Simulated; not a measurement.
# MgSm3In, PBE: a self-consistent calculation at fixed positions

Program: an electronic-structure code (development build), plane waves with its own PAW datasets. The system is an isolated atom, molecule or cluster in a periodic box.

## Input

Lengths are in Å, energies in eV and positions fractional. Keys for the starting density, mixing and convergence are left out.

```yaml
crystal:
  lattice:
    - [13.721021, 0.0, 0.0]
    - [0.0, 15.905839, 0.0]
    - [0.0, 0.0, 12.525456]
  atoms:
    - { symbol: Mg, position: [0.634121969, 0.542020999, 0.400801397] }
    - { symbol: Sm, position: [0.523585942, 0.684378777, 0.557530453] }
    - { symbol: In, position: [0.535349624, 0.481221434, 0.599198603] }
    - { symbol: Sm, position: [0.608121941, 0.315621223, 0.472346544] }
    - { symbol: Sm, position: [0.365878031, 0.516525723, 0.421070456] }
kpoints:
  mp_grid: { grid: [1, 1, 1], shift: [0.0, 0.0, 0.0] }
magnetization:
  spin_polarized: false
scf:
  occupations: { method: fermi_dirac }
  lower_state_search: "off"
hamiltonian:
  pseudopotentials: { kind: paw }
  xc: pbe
basis:
  ecutwfc: 420
```

## Result

- Free energy: -32233.9847 eV per cell, -6446.7969 eV per atom (its zero depends on the PAW datasets)
- Energy extrapolated to zero smearing: -32232.4760 eV per cell
- Valence electrons: 71
- k-points at the start of the run: 1
- Spin: not polarised

Electrons near each atom are the smooth valence density's integral over a sphere (radii in Å: Mg 1.40, Sm 1.40, In 1.40). The spheres may overlap, only waves up to 11 Å⁻¹ are summed, and the values aren't ionic charges.

| Atom | Electrons |
|---|---|
| Mg 1 | 8.76 |
| Sm 2 | 13.65 |
| In 3 | 11.43 |
| Sm 4 | 13.64 |
| Sm 5 | 13.66 |

Long-wave Fourier components of the smooth valence density, as its integral over the cell times exp(-iG·r), in electrons:

| h k l | d, Å | Re | Im |
|---|---|---|---|
| 0 1 0 | 15.906 | -50.1 | 2.68 |
| 1 0 0 | 13.721 | -56.2 | 10.6 |
| 0 0 1 | 12.525 | -60.7 | -2.73 |
| 1 1 0 | 10.389 | 44.9 | -7.50 |
| 1 -1 0 | 10.389 | 32.7 | 0.73 |
| 0 1 1 | 9.841 | 37.8 | 2.41 |
| 0 1 -1 | 9.841 | 45.8 | -5.59 |
| 1 0 1 | 9.251 | 46.5 | -11.1 |
| 1 0 -1 | 9.251 | 49.9 | -7.63 |
| 1 1 1 | 7.997 | -32.1 | 4.55 |
| 1 1 -1 | 7.997 | -44.6 | 7.15 |
| 1 -1 1 | 7.997 | -28.2 | 0.93 |
| 1 -1 -1 | 7.997 | -24.7 | -1.85 |
| 0 2 0 | 7.953 | 14.5 | -4.89 |

This state isn't known to be the ground state.
